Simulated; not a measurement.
# BaEr2CoO5, PBE: a self-consistent calculation at fixed positions

Program: an electronic-structure code (development build), plane waves with its own PAW datasets. The cell is a known structure type with other elements put in, at an estimated volume. It was generated, and needn't be a real material.

## Input

Lengths are in Å, energies in eV and positions fractional. Keys for the starting density, mixing and convergence are left out.

```yaml
crystal:
  lattice:
    - [0.0, 5.66638917, 0.0]
    - [3.66976422, 0.0, 0.0]
    - [1.83488162, 2.83319458, -5.62631984]
  atoms:
    - { symbol: Ba, position: [0.0, 0.0, 0.0], spin: 0.0 }
    - { symbol: Er, position: [0.7036, 0.2036, 0.5928], spin: 3.0 }
    - { symbol: Er, position: [0.2964, 0.7964, 0.4072], spin: 3.0 }
    - { symbol: Co, position: [0.5, 0.5, 0.0], spin: 3.0 }
    - { symbol: O, position: [0.5, 0.0, 0.0], spin: 0.0 }
    - { symbol: O, position: [0.109, 0.351, 0.298], spin: 0.0 }
    - { symbol: O, position: [0.593, 0.351, 0.298], spin: 0.0 }
    - { symbol: O, position: [0.891, 0.649, 0.702], spin: 0.0 }
    - { symbol: O, position: [0.407, 0.649, 0.702], spin: 0.0 }
kpoints:
  mp_grid: { grid: [4, 5, 3], shift: [0.0, 0.0, 0.5] }
magnetization:
  spin_polarized: true
scf:
  occupations: { method: gaussian, width: 0.032 }
hamiltonian:
  pseudopotentials: { kind: paw }
  xc: pbe
basis:
  ecutwfc: 420
```

## Result

- Free energy: -38098.0143 eV per cell, -4233.1127 eV per atom (its zero depends on the PAW datasets)
- Energy extrapolated to zero smearing: -38098.0127 eV per cell
- Valence electrons: 101
- k-points at the start of the run: 31 (the crystal's symmetry wasn't imposed)
- Spin: collinear
- Total spin moment of the cell: about 8.2 μB

Electrons near each atom are the smooth valence density's integral over a sphere (radii in Å: Ba 1.40, Er 1.40, Co 1.39, O 0.95). The spheres may overlap, only waves up to 11 Å⁻¹ are summed, and the values aren't ionic charges. The spin moments are the program's own, from other spheres that don't overlap.

| Atom | Electrons | Spin moment, μB |
|---|---|---|
| Ba 1 | 7.39 | 0.00 |
| Er 2 | 20.14 | 2.80 |
| Er 3 | 20.14 | 2.80 |
| Co 4 | 17.32 | 1.92 |
| O 5 | 5.82 | 0.13 |
| O 6 | 5.69 | 0.07 |
| O 7 | 5.69 | 0.08 |
| O 8 | 5.69 | 0.08 |
| O 9 | 5.69 | 0.07 |

Long-wave Fourier components of the smooth valence density, as its integral over the cell times exp(-iG·r), in electrons:

| h k l | d, Å | Re | Im |
|---|---|---|---|
| 0 0 1 | 5.626 | -10.4 | 0.00 |
| 1 0 0 | 5.061 | -25.2 | 0.00 |
| 1 0 1 | 5.061 | -25.2 | 0.00 |
| 0 1 0 | 3.489 | -6.75 | 0.00 |
| 0 1 1 | 3.489 | -6.75 | 0.00 |
| 1 0 -1 | 3.128 | 10.1 | 0.01 |
| 1 0 2 | 3.128 | 10.1 | 0.01 |
| 1 1 1 | 3.080 | -16.9 | 0.01 |
| 1 -1 0 | 3.080 | -16.9 | 0.01 |
| 2 0 1 | 2.833 | 29.9 | 0.00 |
| 0 0 2 | 2.813 | 16.0 | 0.00 |
| 1 1 0 | 2.702 | 32.7 | 0.00 |
| 1 -1 1 | 2.702 | 32.7 | 0.00 |
| 1 -1 -1 | 2.702 | 32.7 | 0.00 |

This state isn't known to be the ground state. An open f shell has many self-consistent states, and a run often ends in a higher one.
